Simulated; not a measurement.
# Ti4Cl4O12, PBE +U: a self-consistent calculation at fixed positions

Program: an electronic-structure code (development build), plane waves with its own PAW datasets. The cell is a known structure type with other elements put in, at an estimated volume. It was generated, and needn't be a real material.

## Input

Lengths are in Å, energies in eV and positions fractional. Keys for the starting density, mixing and convergence are left out.

```yaml
crystal:
  lattice:
    - [4.97559104, 8.61797074, 0.0]
    - [-2.48779552, 4.30898537, 0.0]
    - [-2.48779552, 1.43632516, 4.838493]
  atoms:
    - { symbol: Ti, position: [0.0, 0.0, 0.0] }
    - { symbol: Ti, position: [0.5, 0.0, 0.0] }
    - { symbol: Ti, position: [0.25, 0.0, 0.5] }
    - { symbol: Ti, position: [0.75, 0.0, 0.5] }
    - { symbol: Cl, position: [0.125, 0.5, 0.75] }
    - { symbol: Cl, position: [0.625, 0.5, 0.75] }
    - { symbol: Cl, position: [0.375, 0.5, 0.25] }
    - { symbol: Cl, position: [0.875, 0.5, 0.25] }
    - { symbol: O, position: [0.26925, 0.2115, 0.75] }
    - { symbol: O, position: [0.76925, 0.2115, 0.75] }
    - { symbol: O, position: [0.125, 0.7885, 0.75] }
    - { symbol: O, position: [0.625, 0.7885, 0.75] }
    - { symbol: O, position: [0.48075, 0.5, 0.75] }
    - { symbol: O, position: [0.98075, 0.5, 0.75] }
    - { symbol: O, position: [0.23075, 0.7885, 0.25] }
    - { symbol: O, position: [0.73075, 0.7885, 0.25] }
    - { symbol: O, position: [0.375, 0.2115, 0.25] }
    - { symbol: O, position: [0.875, 0.2115, 0.25] }
    - { symbol: O, position: [0.01925, 0.5, 0.25] }
    - { symbol: O, position: [0.51925, 0.5, 0.25] }
kpoints:
  mp_grid: { grid: [2, 5, 4], shift: [0.5, 0.0, 0.5] }
magnetization:
  spin_polarized: true
scf:
  occupations: { method: fermi_dirac }
hamiltonian:
  pseudopotentials: { kind: paw }
  xc: pbe
  hubbard:
    projectors: all-electron-ortho-atomic
    sites: [{ species: Ti, l: d, u_eff: 4.71 }]
basis:
  ecutwfc: 420
```

## Result

- Free energy: -21077.8556 eV per cell, -1053.8928 eV per atom (its zero depends on the PAW datasets)
- Energy extrapolated to zero smearing: -21077.7500 eV per cell
- Valence electrons: 148
- k-points at the start of the run: 20
- Spin: collinear
- Total spin moment of the cell: about 0.0 μB

Electrons near each atom are the smooth valence density's integral over a sphere (radii in Å: Ti 1.40, Cl 1.28, O 0.95). The spheres may overlap, only waves up to 11 Å⁻¹ are summed, and the values aren't ionic charges. The spin moments are the program's own, from other spheres that don't overlap.

| Atom | Electrons | Spin moment, μB |
|---|---|---|
| Ti 1 | 11.08 | -1.33 |
| Ti 2 | 11.08 | -1.33 |
| Ti 3 | 11.08 | 1.33 |
| Ti 4 | 11.08 | 1.33 |
| Cl 5 | 10.03 | 0.00 |
| Cl 6 | 10.03 | 0.00 |
| Cl 7 | 10.03 | 0.00 |
| Cl 8 | 10.03 | 0.00 |
| O 9 | 6.10 | 0.00 |
| O 10 | 6.10 | 0.00 |
| O 11 | 6.10 | 0.00 |
| O 12 | 6.10 | 0.00 |
| O 13 | 6.10 | 0.00 |
| O 14 | 6.10 | 0.00 |
| O 15 | 6.10 | 0.00 |
| O 16 | 6.10 | 0.00 |
| O 17 | 6.10 | 0.00 |
| O 18 | 6.10 | 0.00 |
| O 19 | 6.10 | 0.00 |
| O 20 | 6.10 | 0.00 |

Long-wave Fourier components of the smooth valence density, as its integral over the cell times exp(-iG·r), in electrons:

| h k l | d, Å | Re | Im |
|---|---|---|---|
| 2 0 -1 | 3.705 | 6.62 | 0.00 |
| 0 1 0 | 3.705 | 6.62 | 0.00 |
| 2 1 1 | 3.705 | 6.62 | 0.00 |
| 0 1 2 | 2.776 | 47.7 | 0.00 |
| 2 1 -1 | 2.776 | 47.7 | 0.00 |
| 2 0 1 | 2.776 | 47.7 | 0.00 |
| 2 -1 -1 | 2.488 | 13.9 | 0.00 |
| 4 1 0 | 2.488 | 13.9 | 0.00 |
| 2 2 1 | 2.488 | 13.9 | 0.00 |
| 0 0 2 | 2.419 | -27.7 | 0.00 |
| 2 -1 -2 | 2.212 | 33.4 | 0.00 |
| 4 1 -1 | 2.212 | -33.4 | 0.00 |
| 2 -1 0 | 2.212 | -33.4 | 0.00 |
| 4 1 1 | 2.212 | 33.4 | 0.00 |

This state isn't known to be the ground state.
